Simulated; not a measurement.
# Ag5Eu, PBE +U: a self-consistent calculation at fixed positions

Program: an electronic-structure code (development build), plane waves with its own PAW datasets. The cell is strained, with displaced atoms. It was generated, and needn't be a real material.

## Input

Lengths are in Å, energies in eV and positions fractional. Keys for the starting density, mixing and convergence are left out.

```yaml
crystal:
  lattice:
    - [5.269616, -0.000431, -0.011538]
    - [-2.635181, 4.750693, -0.084202]
    - [-0.009534, -0.085844, 4.611032]
  atoms:
    - { symbol: Ag, position: [0.324144, 0.68783, 0.978283] }
    - { symbol: Ag, position: [0.671717, 0.332211, 0.002446] }
    - { symbol: Ag, position: [0.506174, 0.008686, 0.50718] }
    - { symbol: Ag, position: [0.497385, 0.520063, 0.498361] }
    - { symbol: Ag, position: [0.998298, 0.487848, 0.511142] }
    - { symbol: Eu, position: [0.997456, 0.003032, 0.00196] }
kpoints:
  mp_grid: { grid: [4, 4, 4], shift: [0.0, 0.5, 0.5] }
magnetization:
  spin_polarized: true
scf:
  occupations: { method: fermi_dirac, width: 0.1063 }
hamiltonian:
  pseudopotentials: { kind: paw }
  xc: pbe
  hubbard:
    projectors: all-electron-ortho-atomic
    sites: [{ species: Eu, l: f, u: 8.28, j: 0.54 }]
basis:
  ecutwfc: 420
```

## Result

- Free energy: -46719.2297 eV per cell, -7786.5383 eV per atom (its zero depends on the PAW datasets)
- Energy extrapolated to zero smearing: -46719.1851 eV per cell
- Valence electrons: 112
- k-points at the start of the run: 32
- Spin: collinear
- Total spin moment of the cell: about 7.3 μB

Electrons near each atom are the smooth valence density's integral over a sphere (radii in Å: Ag 1.40, Eu 1.40). The spheres may overlap, only waves up to 11 Å⁻¹ are summed, and the values aren't ionic charges. The spin moments are the program's own, from other spheres that don't overlap.

| Atom | Electrons | Spin moment, μB |
|---|---|---|
| Ag 1 | 18.25 | 0.01 |
| Ag 2 | 18.22 | 0.01 |
| Ag 3 | 18.27 | 0.01 |
| Ag 4 | 18.26 | 0.01 |
| Ag 5 | 18.31 | 0.01 |
| Eu 6 | 14.89 | 6.91 |

Eigenvalues of the Hubbard occupation matrices (spin up; spin down):

- Eu 6 4f: 0.99 0.99 0.99 0.99 0.99 1.00 1.00; 0.00 0.00 0.00 0.00 0.00 0.00 0.00

Long-wave Fourier components of the smooth valence density, as its integral over the cell times exp(-iG·r), in electrons:

| h k l | d, Å | Re | Im |
|---|---|---|---|
| 0 1 0 | 4.748 | -16.6 | 0.54 |
| 0 0 1 | 4.609 | -2.92 | 3.40 |
| 1 -1 0 | 4.608 | -21.8 | 2.06 |
| 1 0 0 | 4.607 | -17.4 | 0.55 |
| 0 1 -1 | 3.371 | 14.1 | 1.43 |
| 1 0 -1 | 3.295 | 9.90 | 0.05 |
| 1 -1 1 | 3.283 | 6.55 | -6.42 |
| 0 1 1 | 3.247 | 10.3 | -0.42 |
| 1 -1 -1 | 3.235 | 9.62 | -0.62 |
| 1 0 1 | 3.223 | 13.3 | -0.69 |
| 1 -2 0 | 2.714 | 20.2 | -1.90 |
| 1 1 0 | 2.713 | 20.5 | -2.39 |
| 2 -1 0 | 2.635 | 19.8 | 0.99 |
| 0 2 0 | 2.374 | 25.4 | -0.82 |

This state isn't known to be the ground state.
